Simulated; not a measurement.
# Mn2Se2S, a composed functional: a self-consistent calculation at fixed positions

Program: an electronic-structure code (development build), plane waves with its own PAW datasets. The cell is a crystal's, with a point defect. It was generated, and needn't be a real material.

## Input

Lengths are in Å, energies in eV and positions fractional. Keys for the starting density, mixing and convergence are left out.

```yaml
crystal:
  lattice:
    - [-3.203386, 6.403469, 3.26222]
    - [3.152387, 0.020888, 3.169445]
    - [3.167888, 3.181292, 0.005387]
  atoms:
    - { symbol: Mn, position: [0.009472, 0.04313, 0.969396], spin: 4.5 }
    - { symbol: Mn, position: [0.496799, 0.442583, 0.032498], spin: -4.5 }
    - { symbol: Se, position: [0.115767, 0.397325, 0.25918] }
    - { symbol: Se, position: [0.629279, 0.841207, 0.282811] }
    - { symbol: S, position: [0.303869, 0.758461, 0.683697] }
kpoints:
  mp_grid: { grid: [3, 5, 5], shift: [0, 0, 0] }
magnetization:
  spin_polarized: true
scf:
  occupations: { method: fermi_dirac }
hamiltonian:
  pseudopotentials: { kind: paw }
  xc: { exchange: pbesol, correlation: pbesol, exx: { coeff: 0.188 } }
basis:
  ecutwfc: 420
```

## Result

- Free energy: -19508.5934 eV per cell, -3901.7187 eV per atom (its zero depends on the PAW datasets)
- Energy extrapolated to zero smearing: -19508.5928 eV per cell
- Valence electrons: 68
- k-points at the start of the run: 38
- Spin: collinear
- Total spin moment of the cell: about 0.0 μB

Electrons near each atom are the smooth valence density's integral over a sphere (radii in Å: Mn 1.40, Se 1.40, S 1.32). The spheres may overlap, only waves up to 11 Å⁻¹ are summed, and the values aren't ionic charges. The spin moments are the program's own, from other spheres that don't overlap.

| Atom | Electrons | Spin moment, μB |
|---|---|---|
| Mn 1 | 13.69 | 4.42 |
| Mn 2 | 13.81 | -4.26 |
| Se 3 | 15.16 | 0.00 |
| Se 4 | 15.01 | -0.03 |
| S 5 | 5.37 | 0.01 |

Long-wave Fourier components of the smooth valence density, as its integral over the cell times exp(-iG·r), in electrons:

| h k l | d, Å | Re | Im |
|---|---|---|---|
| 1 0 0 | 7.430 | -0.94 | -5.09 |
| 1 0 1 | 3.826 | 5.49 | 1.59 |
| 0 1 1 | 3.819 | -1.27 | -2.34 |
| 0 1 0 | 3.815 | -2.68 | -0.61 |
| 2 0 0 | 3.715 | 20.7 | -23.2 |
| 1 1 1 | 3.675 | 24.4 | 28.1 |
| 0 0 1 | 3.667 | 17.6 | -21.1 |
| 1 -1 0 | 3.644 | 19.0 | 23.3 |
| 1 1 0 | 3.189 | 0.20 | -1.76 |
| 2 0 1 | 3.186 | -1.83 | -1.44 |
| 1 -1 -1 | 3.173 | 0.81 | -1.52 |
| 2 1 1 | 2.940 | 2.46 | -5.07 |
| 1 0 -1 | 2.928 | -1.50 | -3.25 |
| 2 -1 0 | 2.909 | -2.10 | 10.5 |

This state isn't known to be the ground state.
